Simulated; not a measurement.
# Sn4As4Na4, r2SCAN: a self-consistent calculation at fixed positions

Program: an electronic-structure code (development build), plane waves with its own PAW datasets. The cell is strained, with displaced atoms. It was generated, and needn't be a real material.

## Input

Lengths are in Å, energies in eV and positions fractional. Keys for the starting density, mixing and convergence are left out.

```yaml
crystal:
  lattice:
    - [6.201745, 3.498676, -0.127611]
    - [-2.041249, 3.453643, -0.039255]
    - [-0.129464, -0.20758, 11.686186]
  atoms:
    - { symbol: Sn, position: [0.021233, 0.988975, 0.358898] }
    - { symbol: Sn, position: [0.527562, 0.489703, 0.369493] }
    - { symbol: Sn, position: [0.007119, 0.047663, 0.871301] }
    - { symbol: Sn, position: [0.510237, 0.544283, 0.8619] }
    - { symbol: As, position: [0.175537, 0.450691, 0.46795] }
    - { symbol: As, position: [0.629037, 0.992187, 0.490887] }
    - { symbol: As, position: [0.316393, 0.031295, 0.956959] }
    - { symbol: As, position: [0.840858, 0.542092, 0.979006] }
    - { symbol: Na, position: [0.347609, 0.994092, 0.64064] }
    - { symbol: Na, position: [0.815845, 0.504934, 0.636443] }
    - { symbol: Na, position: [0.15885, 0.511564, 0.134554] }
    - { symbol: Na, position: [0.675049, 0.989613, 0.139653] }
kpoints:
  mp_grid: { grid: [3, 5, 2], shift: [0.5, 0.0, 0.5] }
magnetization:
  spin_polarized: false
scf:
  occupations: { method: fermi_dirac }
  lower_state_search: "off"
hamiltonian:
  pseudopotentials: { kind: paw }
  xc: r2scan
basis:
  ecutwfc: 500
```

## Result

- Free energy: -49570.6697 eV per cell, -4130.8891 eV per atom (its zero depends on the PAW datasets)
- Energy extrapolated to zero smearing: -49570.6646 eV per cell
- Valence electrons: 152
- k-points at the start of the run: 15
- Spin: not polarised

Electrons near each atom are the smooth valence density's integral over a sphere (radii in Å: Sn 1.40, As 1.40, Na 1.40). The spheres may overlap, only waves up to 11 Å⁻¹ are summed, and the values aren't ionic charges.

| Atom | Electrons |
|---|---|
| Sn 1 | 12.23 |
| Sn 2 | 12.29 |
| Sn 3 | 12.37 |
| Sn 4 | 12.23 |
| As 5 | 14.18 |
| As 6 | 14.21 |
| As 7 | 14.27 |
| As 8 | 14.17 |
| Na 9 | 8.26 |
| Na 10 | 8.20 |
| Na 11 | 8.21 |
| Na 12 | 8.20 |

Long-wave Fourier components of the smooth valence density, as the integral over the cell of the density times exp(-iG·r), in electrons:

| h k l | d, Å | Re | Im |
|---|---|---|---|
| 0 0 1 | 11.679 | 0.05 | 1.90 |
| 1 0 0 | 7.115 | -2.04 | -1.30 |
| 1 0 -1 | 6.178 | 7.78 | 4.38 |
| 1 0 1 | 5.980 | 7.75 | -3.21 |
| 0 0 2 | 5.839 | 39.0 | 32.1 |
| 1 0 -2 | 4.597 | -7.73 | -2.16 |
| 1 0 2 | 4.435 | 6.08 | -0.19 |
| 0 1 0 | 4.010 | 0.71 | -0.90 |
| 0 0 3 | 3.893 | -1.62 | 4.67 |
| 0 1 -1 | 3.817 | -0.11 | 1.47 |
| 0 1 1 | 3.770 | -0.02 | 6.10 |
| 2 0 0 | 3.558 | 2.74 | -9.44 |
| 1 -1 0 | 3.525 | 7.46 | -1.83 |
| 1 0 -3 | 3.469 | 7.35 | 2.24 |

This state isn't known to be the ground state.
